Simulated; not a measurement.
# Sr2Sn2Bi2S4, a composed functional: a self-consistent calculation at fixed positions

Program: an electronic-structure code (development build), plane waves with its own PAW datasets. The cell is a known structure type with other elements put in, at an estimated volume. It was generated, and needn't be a real material.

## Input

Lengths are in Å, energies in eV and positions fractional. Keys for the starting density, mixing and convergence are left out.

```yaml
crystal:
  lattice:
    - [4.250288, 0.0, 0.0]
    - [0.0, 4.250288, 0.0]
    - [0.0, 0.0, 14.394086]
  atoms:
    - { symbol: Sr, position: [0.25, 0.25, 0.1025] }
    - { symbol: Sr, position: [0.75, 0.75, 0.8975] }
    - { symbol: Sn, position: [0.75, 0.25, 0.0] }
    - { symbol: Sn, position: [0.25, 0.75, 0.0] }
    - { symbol: Bi, position: [0.25, 0.25, 0.6286] }
    - { symbol: Bi, position: [0.75, 0.75, 0.3714] }
    - { symbol: S, position: [0.25, 0.25, 0.379] }
    - { symbol: S, position: [0.75, 0.75, 0.621] }
    - { symbol: S, position: [0.25, 0.25, 0.811] }
    - { symbol: S, position: [0.75, 0.75, 0.189] }
kpoints:
  mp_grid: { grid: [4, 4, 2], shift: [0.0, 0.0, 0.0] }
magnetization:
  spin_polarized: false
scf:
  occupations: { method: fermi_dirac, width: 0.0631 }
  lower_state_search: "off"
hamiltonian:
  pseudopotentials: { kind: paw }
  xc: { exchange: { rpw86: 0.35, rpbe: 0.65 }, correlation: lyp }
basis:
  ecutwfc: 420
```

## Result

- Free energy: -47686.1750 eV per cell, -4768.6175 eV per atom (its zero depends on the PAW datasets)
- Energy extrapolated to zero smearing: -47686.1512 eV per cell
- Valence electrons: 102
- k-points at the start of the run: 12
- Spin: not polarised

Electrons near each atom are the smooth valence density's integral over a sphere (radii in Å: Sr 1.40, Sn 1.40, Bi 1.40, S 1.32). The spheres may overlap, only waves up to 11 Å⁻¹ are summed, and the values aren't ionic charges.

| Atom | Electrons |
|---|---|
| Sr 1 | 8.60 |
| Sr 2 | 8.60 |
| Sn 3 | 12.83 |
| Sn 4 | 12.83 |
| Bi 5 | 12.58 |
| Bi 6 | 12.58 |
| S 7 | 5.17 |
| S 8 | 5.17 |
| S 9 | 5.26 |
| S 10 | 5.26 |

Long-wave Fourier components of the smooth valence density, as its integral over the cell times exp(-iG·r), in electrons:

| h k l | d, Å | Re | Im |
|---|---|---|---|
| 0 0 1 | 14.394 | 18.4 | 0.00 |
| 0 0 2 | 7.197 | 21.5 | 0.00 |
| 0 0 3 | 4.798 | 31.6 | 0.00 |
| 0 1 1 | 4.076 | 8.99 | 0.00 |
| 0 1 -1 | 4.076 | -8.99 | 0.00 |
| 1 0 1 | 4.076 | 8.99 | 0.00 |
| 1 0 -1 | 4.076 | -8.99 | 0.00 |
| 0 1 2 | 3.660 | -17.7 | 0.00 |
| 0 1 -2 | 3.660 | 17.7 | 0.00 |
| 1 0 2 | 3.660 | -17.7 | 0.00 |
| 1 0 -2 | 3.660 | 17.7 | 0.00 |
| 0 0 4 | 3.599 | -15.3 | 0.00 |
| 0 1 3 | 3.182 | -5.26 | 0.00 |
| 0 1 -3 | 3.182 | 5.26 | 0.00 |

This state isn't known to be the ground state.
